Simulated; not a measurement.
# La2Se2Tl4, r2SCAN: a self-consistent calculation at fixed positions

Program: an electronic-structure code (development build), plane waves with its own PAW datasets. The cell is a known structure type with other elements put in, at an estimated volume. It was generated, and needn't be a real material.

## Input

Lengths are in Å, energies in eV and positions fractional. Keys for the starting density, mixing and convergence are left out.

```yaml
crystal:
  lattice:
    - [4.257181, 0.0, 0.0]
    - [2.12859, -12.499966, 0.0]
    - [0.0, 0.0, -4.259181]
  atoms:
    - { symbol: La, position: [0.17718, 0.64564, 0.75] }
    - { symbol: La, position: [0.82282, 0.35436, 0.25] }
    - { symbol: Se, position: [0.29623, 0.40754, 0.75] }
    - { symbol: Se, position: [0.70377, 0.59246, 0.25] }
    - { symbol: Tl, position: [0.92738, 0.14524, 0.75] }
    - { symbol: Tl, position: [0.07262, 0.85476, 0.25] }
    - { symbol: Tl, position: [0.57285, 0.8543, 0.75] }
    - { symbol: Tl, position: [0.42715, 0.1457, 0.25] }
kpoints:
  mp_grid: { grid: [4, 2, 4], shift: [0.5, 0.0, 0.0] }
magnetization:
  spin_polarized: false
scf:
  occupations: { method: fermi_dirac, width: 0.0272 }
  lower_state_search: "off"
hamiltonian:
  pseudopotentials: { kind: paw }
  xc: r2scan
basis:
  ecutwfc: 500
```

## Result

- Free energy: -69327.4361 eV per cell, -8665.9295 eV per atom (its zero depends on the PAW datasets)
- Energy extrapolated to zero smearing: -69327.4317 eV per cell
- Valence electrons: 106
- k-points at the start of the run: 12
- Spin: not polarised

Electrons near each atom are the smooth valence density's integral over a sphere (radii in Å: La 1.40, Se 1.40, Tl 1.40). The spheres may overlap, only waves up to 11 Å⁻¹ are summed, and the values aren't ionic charges.

| Atom | Electrons |
|---|---|
| La 1 | 8.19 |
| La 2 | 8.19 |
| Se 3 | 15.19 |
| Se 4 | 15.19 |
| Tl 5 | 11.35 |
| Tl 6 | 11.35 |
| Tl 7 | 11.35 |
| Tl 8 | 11.35 |

Long-wave Fourier components of the smooth valence density, as its integral over the cell times exp(-iG·r), in electrons:

| h k l | d, Å | Re | Im |
|---|---|---|---|
| 0 1 0 | 12.500 | -8.14 | 0.00 |
| 0 2 0 | 6.250 | -3.92 | 0.00 |
| 1 0 0 | 4.197 | -1.99 | 0.00 |
| 1 1 0 | 4.197 | -1.99 | 0.00 |
| 0 3 0 | 4.167 | -18.0 | 0.00 |
| 0 1 1 | 4.032 | 4.61 | 0.00 |
| 0 1 -1 | 4.032 | -4.61 | 0.00 |
| 1 2 0 | 3.791 | 8.37 | 0.00 |
| 1 -1 0 | 3.791 | 8.37 | 0.00 |
| 0 2 1 | 3.520 | -12.4 | 0.00 |
| 0 2 -1 | 3.520 | 12.4 | 0.00 |
| 1 3 0 | 3.241 | -16.0 | 0.00 |
| 1 -2 0 | 3.241 | -16.0 | 0.00 |
| 0 4 0 | 3.125 | -47.7 | 0.00 |

This state isn't known to be the ground state.
